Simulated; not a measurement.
# LaAl, r2SCAN: a self-consistent calculation at fixed positions

Program: an electronic-structure code (development build), plane waves with its own PAW datasets. The cell is a known structure type with other elements put in, at an estimated volume. It was generated, and needn't be a real material.

## Input

Lengths are in Å, energies in eV and positions fractional. Keys for the starting density, mixing and convergence are left out.

```yaml
crystal:
  lattice:
    - [0.0, 2.916936, 2.916936]
    - [2.916936, 0.0, 2.916936]
    - [2.916936, 2.916936, 0.0]
  atoms:
    - { symbol: La, position: [0.0, 0.0, 0.0] }
    - { symbol: Al, position: [0.5, 0.5, 0.5] }
kpoints:
  mp_grid: { grid: [5, 5, 5], shift: [0.0, 0.0, 0.0] }
magnetization:
  spin_polarized: false
scf:
  occupations: { method: fermi_dirac }
  lower_state_search: "off"
hamiltonian:
  pseudopotentials: { kind: paw }
  xc: r2scan
basis:
  ecutwfc: 500
```

## Result

- Free energy: -6804.1451 eV per cell, -3402.0725 eV per atom (its zero depends on the PAW datasets)
- Energy extrapolated to zero smearing: -6804.0995 eV per cell
- Valence electrons: 14
- k-points at the start of the run: 10
- Spin: not polarised

Electrons near each atom are the smooth valence density's integral over a sphere (radii in Å: La 1.40, Al 1.40). The spheres may overlap, only waves up to 11 Å⁻¹ are summed, and the values aren't ionic charges.

| Atom | Electrons |
|---|---|
| La 1 | 8.40 |
| Al 2 | 2.21 |

Long-wave Fourier components of the smooth valence density, as its integral over the cell times exp(-iG·r), in electrons:

| h k l | d, Å | Re | Im |
|---|---|---|---|
| 0 0 1 | 3.368 | 4.01 | 0.00 |
| 0 1 0 | 3.368 | 4.01 | 0.00 |
| 1 0 0 | 3.368 | 4.01 | 0.00 |
| 1 1 1 | 3.368 | 4.01 | 0.00 |
| 0 1 1 | 2.917 | 4.14 | 0.00 |
| 1 0 1 | 2.917 | 4.14 | 0.00 |
| 1 1 0 | 2.917 | 4.14 | 0.00 |
| 0 1 -1 | 2.063 | 1.47 | 0.00 |
| 1 0 -1 | 2.063 | 1.47 | 0.00 |
| 1 1 2 | 2.063 | 1.47 | 0.00 |
| 1 2 1 | 2.063 | 1.47 | 0.00 |
| 1 -1 0 | 2.063 | 1.47 | 0.00 |
| 2 1 1 | 2.063 | 1.47 | 0.00 |
| 0 1 2 | 1.759 | 0.88 | 0.00 |

This state isn't known to be the ground state.
